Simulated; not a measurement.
# RbF, a composed functional: a self-consistent calculation at fixed positions

Program: an electronic-structure code (development build), plane waves with its own PAW datasets. The cell is a known structure type with other elements put in, at an estimated volume. It was generated, and needn't be a real material.

## Input

Lengths are in Å, energies in eV and positions fractional. Keys for the starting density, mixing and convergence are left out.

```yaml
crystal:
  lattice:
    - [0.0, 2.950322, 2.950322]
    - [2.950322, 0.0, 2.950322]
    - [2.950322, 2.950322, 0.0]
  atoms:
    - { symbol: Rb, position: [0.0, 0.0, 0.0] }
    - { symbol: F, position: [0.5, 0.5, 0.5] }
kpoints:
  mp_grid: { grid: [5, 5, 5], shift: [0.0, 0.0, 0.0] }
magnetization:
  spin_polarized: false
scf:
  occupations: { method: fermi_dirac }
  lower_state_search: "off"
hamiltonian:
  pseudopotentials: { kind: paw }
  xc: { exchange: r2scan, correlation: pbe }
basis:
  ecutwfc: 500
```

## Result

- Free energy: -4090.1285 eV per cell, -2045.0642 eV per atom (its zero depends on the PAW datasets)
- Energy extrapolated to zero smearing: -4090.1285 eV per cell
- Valence electrons: 16
- k-points at the start of the run: 10
- Spin: not polarised

Electrons near each atom are the smooth valence density's integral over a sphere (radii in Å: Rb 1.40, F 0.96). The spheres may overlap, only waves up to 11 Å⁻¹ are summed, and the values aren't ionic charges.

| Atom | Electrons |
|---|---|
| Rb 1 | 7.47 |
| F 2 | 6.71 |

Long-wave Fourier components of the smooth valence density, as its integral over the cell times exp(-iG·r), in electrons:

| h k l | d, Å | Re | Im |
|---|---|---|---|
| 0 0 1 | 3.407 | -1.14 | 0.00 |
| 0 1 0 | 3.407 | -1.14 | 0.00 |
| 1 0 0 | 3.407 | -1.14 | 0.00 |
| 1 1 1 | 3.407 | -1.14 | 0.00 |
| 0 1 1 | 2.950 | 9.71 | 0.00 |
| 1 0 1 | 2.950 | 9.71 | 0.00 |
| 1 1 0 | 2.950 | 9.71 | 0.00 |
| 0 1 -1 | 2.086 | 6.25 | 0.00 |
| 1 0 -1 | 2.086 | 6.25 | 0.00 |
| 1 1 2 | 2.086 | 6.25 | 0.00 |
| 1 2 1 | 2.086 | 6.25 | 0.00 |
| 1 -1 0 | 2.086 | 6.25 | 0.00 |
| 2 1 1 | 2.086 | 6.25 | 0.00 |
| 1 1 -1 | 1.779 | -2.23 | 0.00 |

This state isn't known to be the ground state.
